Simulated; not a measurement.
# Ga11P12, r2SCAN: a self-consistent calculation at fixed positions

Program: an electronic-structure code (development build), plane waves with its own PAW datasets. The cell is a crystal's, with a point defect. It was generated, and needn't be a real material.

## Input

Lengths are in Å, energies in eV and positions fractional. Keys for the starting density, mixing and convergence are left out.

```yaml
crystal:
  lattice:
    - [0.0, 5.50327424, 5.50327424]
    - [5.50327424, 0.0, 5.50327424]
    - [8.25491136, 8.25491136, 0.0]
  atoms:
    - { symbol: Ga, position: [0.0, 0.0, 0.333333333] }
    - { symbol: Ga, position: [0.0, 0.0, 0.666666667] }
    - { symbol: Ga, position: [0.0, 0.5, 0.0] }
    - { symbol: Ga, position: [0.0, 0.5, 0.333333333] }
    - { symbol: Ga, position: [0.0, 0.5, 0.666666667] }
    - { symbol: Ga, position: [0.5, 0.0, 0.0] }
    - { symbol: Ga, position: [0.5, 0.0, 0.333333333] }
    - { symbol: Ga, position: [0.5, 0.0, 0.666666667] }
    - { symbol: Ga, position: [0.5, 0.5, 0.0] }
    - { symbol: Ga, position: [0.5, 0.5, 0.333333333] }
    - { symbol: Ga, position: [0.5, 0.5, 0.666666667] }
    - { symbol: P, position: [0.128632838, 0.128632838, 0.085755226], spin: 0.75 }
    - { symbol: P, position: [0.125, 0.125, 0.416666667] }
    - { symbol: P, position: [0.128632838, 0.128632838, 0.742734323], spin: 0.75 }
    - { symbol: P, position: [0.128632838, 0.614101485, 0.085755226], spin: 0.75 }
    - { symbol: P, position: [0.125, 0.625, 0.416666667] }
    - { symbol: P, position: [0.125, 0.625, 0.75] }
    - { symbol: P, position: [0.614101485, 0.128632838, 0.085755226], spin: 0.75 }
    - { symbol: P, position: [0.625, 0.125, 0.416666667] }
    - { symbol: P, position: [0.625, 0.125, 0.75] }
    - { symbol: P, position: [0.625, 0.625, 0.083333333] }
    - { symbol: P, position: [0.625, 0.625, 0.416666667] }
    - { symbol: P, position: [0.625, 0.625, 0.75] }
kpoints:
  mp_grid: { grid: [3, 3, 2], shift: [0.5, 0.5, 0.5] }
magnetization:
  spin_polarized: true
scf:
  occupations: { method: fermi_dirac, width: 0.0269 }
hamiltonian:
  pseudopotentials: { kind: paw }
  xc: r2scan
basis:
  ecutwfc: 500
```

## Result

- Free energy: -50810.7372 eV per cell, -2209.1625 eV per atom (its zero depends on the PAW datasets)
- Energy extrapolated to zero smearing: -50810.7313 eV per cell
- Valence electrons: 203
- k-points at the start of the run: 6
- Spin: collinear

Electrons near each atom are the smooth valence density's integral over a sphere (radii in Å: Ga 1.40, P 1.39). The spheres may overlap, only waves up to 11 Å⁻¹ are summed, and the values aren't ionic charges. The spin moments are the program's own, from other spheres that don't overlap.

| Atom | Electrons | Spin moment, μB |
|---|---|---|
| Ga 1 | 12.25 | 0.01 |
| Ga 2 | 12.25 | 0.00 |
| Ga 3 | 12.26 | 0.00 |
| Ga 4 | 12.25 | 0.00 |
| Ga 5 | 12.25 | 0.00 |
| Ga 6 | 12.26 | 0.00 |
| Ga 7 | 12.25 | 0.00 |
| Ga 8 | 12.25 | 0.00 |
| Ga 9 | 12.27 | 0.00 |
| Ga 10 | 12.24 | 0.00 |
| Ga 11 | 12.24 | 0.00 |
| P 12 | 4.41 | 0.21 |
| P 13 | 4.60 | 0.04 |
| P 14 | 4.43 | 0.22 |
| P 15 | 4.41 | 0.09 |
| P 16 | 4.62 | 0.01 |
| P 17 | 4.63 | 0.00 |
| P 18 | 4.41 | 0.09 |
| P 19 | 4.62 | 0.01 |
| P 20 | 4.63 | 0.00 |
| P 21 | 4.63 | 0.00 |
| P 22 | 4.63 | 0.00 |
| P 23 | 4.64 | -0.01 |

Long-wave Fourier components of the smooth valence density, as its integral over the cell times exp(-iG·r), in electrons:

| h k l | d, Å | Re | Im |
|---|---|---|---|
| 0 0 1 | 9.532 | -12.7 | -0.16 |
| 1 1 1 | 6.740 | -12.2 | 0.28 |
| 0 1 0 | 6.355 | -12.0 | -0.41 |
| 0 1 1 | 6.355 | -12.2 | -0.06 |
| 1 0 0 | 6.355 | -12.0 | -0.41 |
| 1 0 1 | 6.355 | -12.2 | -0.06 |
| 1 1 0 | 5.503 | -12.0 | 0.00 |
| 1 1 2 | 5.503 | -11.7 | 0.37 |
| 0 0 2 | 4.766 | -11.2 | -0.46 |
| 0 1 2 | 4.624 | -11.4 | -0.01 |
| 0 1 -1 | 4.624 | -11.0 | -0.16 |
| 1 0 2 | 4.624 | -11.4 | -0.01 |
| 1 0 -1 | 4.624 | -11.0 | -0.16 |
| 1 1 3 | 3.891 | -10.1 | 0.01 |

This state isn't known to be the ground state.
